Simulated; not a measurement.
# Bi2Te2Ru, a composed functional: a self-consistent calculation at fixed positions

Program: an electronic-structure code (development build), plane waves with its own PAW datasets. The cell is a known structure type with other elements put in, at an estimated volume. It was generated, and needn't be a real material.

## Input

Lengths are in Å, energies in eV and positions fractional. Keys for the starting density, mixing and convergence are left out.

```yaml
crystal:
  lattice:
    - [0.0, -2.17417, 3.654073]
    - [0.890201, -1.983572, -3.654073]
    - [10.154572, 0.0, 0.0]
  atoms:
    - { symbol: Bi, position: [0.608, 0.216, 0.176] }
    - { symbol: Bi, position: [0.392, 0.784, 0.824] }
    - { symbol: Te, position: [0.212, 0.424, 0.364] }
    - { symbol: Te, position: [0.788, 0.576, 0.636] }
    - { symbol: Ru, position: [0.0, 0.0, 0.0] }
kpoints:
  mp_grid: { grid: [5, 5, 2], shift: [0.0, 0.5, 0.5] }
magnetization:
  spin_polarized: false
scf:
  occupations: { method: fermi_dirac }
  lower_state_search: "off"
hamiltonian:
  pseudopotentials: { kind: paw }
  xc:
    exchange: { pbe: { weight: 1.0, kappa: 0.498, mu: 0.14 } }
    correlation: { pbe: { weight: 1.0, beta: 0.0614 } }
basis:
  ecutwfc: 420
```

## Result

- Free energy: -44129.7192 eV per cell, -8825.9438 eV per atom (its zero depends on the PAW datasets)
- Energy extrapolated to zero smearing: -44129.5872 eV per cell
- Valence electrons: 78
- k-points at the start of the run: 15
- Spin: not polarised

Electrons near each atom are the smooth valence density's integral over a sphere (radii in Å: Bi 1.40, Te 1.40, Ru 1.40). The spheres may overlap, only waves up to 11 Å⁻¹ are summed, and the values aren't ionic charges.

| Atom | Electrons |
|---|---|
| Bi 1 | 12.74 |
| Bi 2 | 12.74 |
| Te 3 | 13.97 |
| Te 4 | 13.97 |
| Ru 5 | 14.81 |

Long-wave Fourier components of the smooth valence density, as its integral over the cell times exp(-iG·r), in electrons:

| h k l | d, Å | Re | Im |
|---|---|---|---|
| 0 0 1 | 9.853 | 7.92 | 0.00 |
| 0 0 2 | 4.927 | -4.00 | 0.00 |
| 1 0 0 | 3.654 | 1.74 | 0.00 |
| 0 1 1 | 3.654 | 1.75 | 0.00 |
| 1 -1 0 | 3.654 | 1.74 | 0.00 |
| 0 1 0 | 3.573 | -4.01 | 0.00 |
| 1 0 1 | 3.573 | -4.00 | 0.00 |
| 1 -1 -1 | 3.573 | -4.00 | 0.00 |
| 1 0 -1 | 3.296 | 6.44 | 0.00 |
| 0 1 2 | 3.296 | 6.46 | 0.00 |
| 1 -1 1 | 3.296 | 6.44 | 0.00 |
| 0 0 3 | 3.284 | 10.3 | 0.00 |
| 1 -1 -2 | 3.126 | 43.8 | 0.00 |
| 0 1 -1 | 3.126 | 43.8 | 0.00 |

This state isn't known to be the ground state.
